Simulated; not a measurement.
# BGa4BrLi, r2SCAN: a self-consistent calculation at fixed positions

Program: an electronic-structure code (development build), plane waves with its own PAW datasets. The cell is a known structure type with other elements put in, at an estimated volume. It was generated, and needn't be a real material.

## Input

Lengths are in Å, energies in eV and positions fractional. Keys for the starting density, mixing and convergence are left out.

```yaml
crystal:
  lattice:
    - [0.0, 5.452301, 0.0]
    - [5.452301, 0.0, 0.0]
    - [2.726151, 2.726151, -4.179217]
  atoms:
    - { symbol: B, position: [0.75, 0.25, 0.5] }
    - { symbol: Ga, position: [0.4177, 0.3012, 0.7358] }
    - { symbol: Ga, position: [0.6988, 0.1535, 0.2642] }
    - { symbol: Ga, position: [0.8465, 0.963, 0.7358] }
    - { symbol: Ga, position: [0.037, 0.5823, 0.2642] }
    - { symbol: Br, position: [0.0, 0.0, 0.0] }
    - { symbol: Li, position: [0.5, 0.5, 0.0] }
kpoints:
  mp_grid: { grid: [4, 4, 4], shift: [0.0, 0.0, 0.0] }
magnetization:
  spin_polarized: false
scf:
  occupations: { method: fermi_dirac, width: 0.0114 }
  lower_state_search: "off"
hamiltonian:
  pseudopotentials: { kind: paw }
  xc: r2scan
basis:
  ecutwfc: 500
```

## Result

- Free energy: -18304.5647 eV per cell, -2614.9378 eV per atom (its zero depends on the PAW datasets)
- Energy extrapolated to zero smearing: -18304.5631 eV per cell
- Valence electrons: 65
- k-points at the start of the run: 14
- Spin: not polarised

Electrons near each atom are the smooth valence density's integral over a sphere (radii in Å: B 1.15, Ga 1.40, Br 1.40, Li 1.40). The spheres may overlap, only waves up to 11 Å⁻¹ are summed, and the values aren't ionic charges.

| Atom | Electrons |
|---|---|
| B 1 | 4.07 |
| Ga 2 | 12.66 |
| Ga 3 | 12.66 |
| Ga 4 | 12.66 |
| Ga 5 | 12.66 |
| Br 6 | 7.08 |
| Li 7 | 3.03 |

Long-wave Fourier components of the smooth valence density, as its integral over the cell times exp(-iG·r), in electrons:

| h k l | d, Å | Re | Im |
|---|---|---|---|
| 0 1 1 | 4.567 | 5.99 | 13.6 |
| 1 0 1 | 4.567 | 5.99 | -13.6 |
| 0 1 0 | 4.567 | 5.99 | -13.6 |
| 1 0 0 | 4.567 | 5.99 | 13.6 |
| 0 0 1 | 4.179 | 0.65 | 0.00 |
| 1 -1 0 | 3.855 | -0.56 | 0.00 |
| 1 1 1 | 3.855 | -0.56 | 0.00 |
| 1 1 2 | 2.834 | 6.21 | -29.9 |
| 1 -1 1 | 2.834 | 6.21 | 29.9 |
| 1 -1 -1 | 2.834 | 6.21 | -29.9 |
| 1 1 0 | 2.834 | 6.21 | 29.9 |
| 0 2 1 | 2.726 | -19.1 | 0.00 |
| 2 0 1 | 2.726 | -19.1 | 0.00 |
| 0 1 2 | 2.481 | -3.20 | 5.74 |

This state isn't known to be the ground state.
